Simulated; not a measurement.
# F3RbCa, r2SCAN: a self-consistent calculation at fixed positions

Program: an electronic-structure code (development build), plane waves with its own PAW datasets. The cell is strained, with displaced atoms. It was generated, and needn't be a real material.

## Input

Lengths are in Å, energies in eV and positions fractional. Keys for the starting density, mixing and convergence are left out.

```yaml
crystal:
  lattice:
    - [4.416009, 0.032446, -0.140572]
    - [0.032446, 4.535653, -0.009519]
    - [-0.140572, -0.009519, 4.459724]
  atoms:
    - { symbol: F, position: [0.0029, 0.502133, 0.507859] }
    - { symbol: F, position: [0.500199, 0.993702, 0.520468] }
    - { symbol: F, position: [0.498437, 0.507344, 0.999431] }
    - { symbol: Rb, position: [0.00513, 0.999023, 0.996122] }
    - { symbol: Ca, position: [0.504857, 0.488874, 0.506479] }
kpoints:
  mp_grid: { grid: [4, 4, 4], shift: [0.0, 0.0, 0.5] }
magnetization:
  spin_polarized: false
scf:
  occupations: { method: gaussian, width: 0.0321 }
  lower_state_search: "off"
hamiltonian:
  pseudopotentials: { kind: paw }
  xc: r2scan
basis:
  ecutwfc: 500
```

## Result

- Free energy: -7538.7860 eV per cell, -1507.7572 eV per atom (its zero depends on the PAW datasets)
- Energy extrapolated to zero smearing: -7538.7860 eV per cell
- Valence electrons: 40
- k-points at the start of the run: 32
- Spin: not polarised

Electrons near each atom are the smooth valence density's integral over a sphere (radii in Å: F 0.96, Rb 1.40, Ca 1.40). The spheres may overlap, only waves up to 11 Å⁻¹ are summed, and the values aren't ionic charges.

| Atom | Electrons |
|---|---|
| F 1 | 6.75 |
| F 2 | 6.74 |
| F 3 | 6.74 |
| Rb 4 | 7.45 |
| Ca 5 | 8.66 |

Long-wave Fourier components of the smooth valence density, as the integral over the cell of the density times exp(-iG·r), in electrons:

| h k l | d, Å | Re | Im |
|---|---|---|---|
| 0 1 0 | 4.535 | -7.66 | 0.18 |
| 0 0 1 | 4.453 | -7.60 | 1.62 |
| 1 0 0 | 4.409 | -7.66 | -0.15 |
| 1 0 -1 | 3.237 | 4.70 | 0.33 |
| 1 1 0 | 3.184 | 4.65 | -0.13 |
| 0 1 -1 | 3.183 | 4.70 | 0.10 |
| 0 1 1 | 3.172 | 4.64 | 0.71 |
| 1 -1 0 | 3.139 | 4.52 | -0.18 |
| 1 0 1 | 3.038 | 4.30 | -0.87 |
| 1 1 -1 | 2.651 | 13.9 | 0.16 |
| 1 -1 -1 | 2.619 | 13.8 | 1.04 |
| 1 1 1 | 2.533 | 13.3 | -1.03 |
| 1 -1 1 | 2.516 | 13.3 | -0.18 |
| 0 2 0 | 2.268 | 20.5 | 0.45 |

This state isn't known to be the ground state.
